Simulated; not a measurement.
# Ni2O4Ag4, r2SCAN +U: a self-consistent calculation at fixed positions

Program: an electronic-structure code (development build), plane waves with its own PAW datasets. The cell matches entry 1509682 of the Crystallography Open Database, at 0.969 times its volume per atom.

## Input

Lengths are in Å, energies in eV and positions fractional. Keys for the starting density, mixing and convergence are left out.

```yaml
crystal:
  lattice:
    - [4.99655795, 2.88473831, 0.0]
    - [2.49827897, -1.44236915, 0.0]
    - [1.66552591, 0.0, -7.94745453]
  atoms:
    - { symbol: Ni, position: [0.0, 0.0, 0.0] }
    - { symbol: Ni, position: [0.5, 0.0, 0.0] }
    - { symbol: O, position: [0.1947, 0.3894, 0.8733] }
    - { symbol: O, position: [0.6947, 0.3894, 0.8733] }
    - { symbol: O, position: [0.3053, 0.6106, 0.1267] }
    - { symbol: O, position: [0.8053, 0.6106, 0.1267] }
    - { symbol: Ag, position: [0.39555, 0.7911, 0.64113] }
    - { symbol: Ag, position: [0.89555, 0.7911, 0.64113] }
    - { symbol: Ag, position: [0.10445, 0.2089, 0.35887] }
    - { symbol: Ag, position: [0.60445, 0.2089, 0.35887] }
kpoints:
  mp_grid: { grid: [4, 7, 3], shift: [0.0, 0.5, 0.5] }
magnetization:
  spin_polarized: true
scf:
  occupations: { method: cold, width: 0.2081 }
hamiltonian:
  pseudopotentials: { kind: paw }
  xc: r2scan
  hubbard:
    projectors: all-electron-ortho-atomic
    sites: [{ species: Ni, l: d, u_eff: 2.8 }]
basis:
  ecutwfc: 500
```

## Result

- Free energy: -44374.2938 eV per cell, -4437.4294 eV per atom (its zero depends on the PAW datasets)
- Energy extrapolated to zero smearing: -44374.2935 eV per cell
- Valence electrons: 136
- k-points at the start of the run: 43
- Spin: collinear
- Total spin moment of the cell: about 2.0 μB

Electrons near each atom are the smooth valence density's integral over a sphere (radii in Å: Ni 1.38, O 0.95, Ag 1.40). The spheres may overlap, only waves up to 11 Å⁻¹ are summed, and the values aren't ionic charges. The spin moments are the program's own, from other spheres that don't overlap.

| Atom | Electrons | Spin moment, μB |
|---|---|---|
| Ni 1 | 18.47 | 1.22 |
| Ni 2 | 18.47 | 1.22 |
| O 3 | 5.70 | -0.11 |
| O 4 | 5.70 | -0.11 |
| O 5 | 5.70 | -0.11 |
| O 6 | 5.70 | -0.11 |
| Ag 7 | 18.08 | -0.02 |
| Ag 8 | 18.08 | -0.02 |
| Ag 9 | 18.08 | -0.02 |
| Ag 10 | 18.08 | -0.02 |

Long-wave Fourier components of the smooth valence density, as the integral over the cell of the density times exp(-iG·r), in electrons:

| h k l | d, Å | Re | Im |
|---|---|---|---|
| 0 0 1 | 7.947 | 5.40 | 0.00 |
| 0 0 2 | 3.974 | 17.9 | 0.00 |
| 0 0 3 | 2.649 | 53.7 | 0.00 |
| 2 1 1 | 2.485 | 22.7 | 0.00 |
| 2 0 0 | 2.485 | 23.6 | 0.00 |
| 0 1 0 | 2.485 | 23.5 | 0.00 |
| 2 1 0 | 2.445 | -10.1 | 0.00 |
| 2 0 1 | 2.445 | -15.8 | 0.00 |
| 0 1 1 | 2.445 | -15.8 | 0.00 |
| 2 1 2 | 2.304 | 35.3 | 0.00 |
| 2 0 -1 | 2.304 | 32.4 | 0.00 |
| 0 1 -1 | 2.304 | 32.4 | 0.00 |
| 2 1 -1 | 2.213 | 69.6 | 0.00 |
| 2 0 2 | 2.213 | 65.9 | 0.00 |

This state isn't known to be the ground state.
